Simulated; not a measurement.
# F6MnRb2Sr, r2SCAN +U: a self-consistent calculation at fixed positions

Program: an electronic-structure code (development build), plane waves with its own PAW datasets. The cell is a known structure type with other elements put in, then strained and with its atoms displaced. It was generated, and needn't be a real material.

## Input

Lengths are in Å, energies in eV and positions fractional. Keys for the starting density, mixing and convergence are left out.

```yaml
crystal:
  lattice:
    - [0.007123, 6.043734, -0.012437]
    - [6.060776, 0.007123, -0.000309]
    - [3.034175, 3.034533, -4.443631]
  atoms:
    - { symbol: F, position: [0.227308, 0.20913, 0.556849] }
    - { symbol: F, position: [0.807805, 0.784994, 0.40944] }
    - { symbol: Mn, position: [0.017053, 0.003099, 0.992215] }
    - { symbol: Rb, position: [0.728642, 0.256703, 0.51985] }
    - { symbol: Rb, position: [0.278083, 0.779232, 0.47386] }
    - { symbol: F, position: [0.223425, 0.25162, 0.019019] }
    - { symbol: F, position: [0.20652, 0.736174, 0.028898] }
    - { symbol: F, position: [0.778607, 0.790957, 0.989656] }
    - { symbol: F, position: [0.79453, 0.213189, 0.023955] }
    - { symbol: Sr, position: [0.483066, 0.503613, 0.003188] }
kpoints:
  mp_grid: { grid: [4, 4, 4], shift: [0.5, 0.5, 0.0] }
magnetization:
  spin_polarized: false
scf:
  occupations: { method: fermi_dirac }
  lower_state_search: "off"
hamiltonian:
  pseudopotentials: { kind: paw }
  xc: r2scan
  hubbard:
    projectors: all-electron-ortho-atomic
    sites: [{ species: Mn, l: d, u_eff: 3.02 }]
basis:
  ecutwfc: 500
```

## Result

- Free energy: -18883.4300 eV per cell, -1888.3430 eV per atom (its zero depends on the PAW datasets)
- Energy extrapolated to zero smearing: -18883.3612 eV per cell
- Valence electrons: 85
- k-points at the start of the run: 32
- Spin: not polarised

Electrons near each atom are the smooth valence density's integral over a sphere (radii in Å: F 0.96, Mn 1.40, Rb 1.40, Sr 1.40). The spheres may overlap, only waves up to 11 Å⁻¹ are summed, and the values aren't ionic charges.

| Atom | Electrons |
|---|---|
| F 1 | 6.77 |
| F 2 | 6.78 |
| Mn 3 | 15.47 |
| Rb 4 | 7.46 |
| Rb 5 | 7.46 |
| F 6 | 6.78 |
| F 7 | 6.79 |
| F 8 | 6.76 |
| F 9 | 6.78 |
| Sr 10 | 8.23 |

Eigenvalues of the Hubbard occupation matrices (for one spin):

- Mn 3 3d: 0.10 0.13 0.53 0.99 0.99

Long-wave Fourier components of the smooth valence density, as its integral over the cell times exp(-iG·r), in electrons:

| h k l | d, Å | Re | Im |
|---|---|---|---|
| 0 1 1 | 5.005 | 11.1 | 0.89 |
| 1 0 1 | 5.005 | 12.9 | -1.94 |
| 0 1 0 | 5.005 | 12.2 | -0.20 |
| 1 0 0 | 4.986 | 12.7 | -2.43 |
| 0 0 1 | 4.437 | 21.0 | -3.45 |
| 1 1 1 | 4.285 | 19.8 | 2.93 |
| 1 -1 0 | 4.274 | 20.3 | 0.59 |
| 1 1 2 | 3.087 | 13.7 | -1.92 |
| 1 -1 1 | 3.083 | 14.9 | 5.90 |
| 1 1 0 | 3.078 | 13.9 | 2.08 |
| 1 -1 -1 | 3.074 | 14.3 | 3.89 |
| 0 2 1 | 3.030 | 13.1 | 1.20 |
| 2 0 1 | 3.022 | 14.0 | -0.21 |
| 1 0 2 | 2.661 | 2.37 | -1.79 |

This state isn't known to be the ground state.
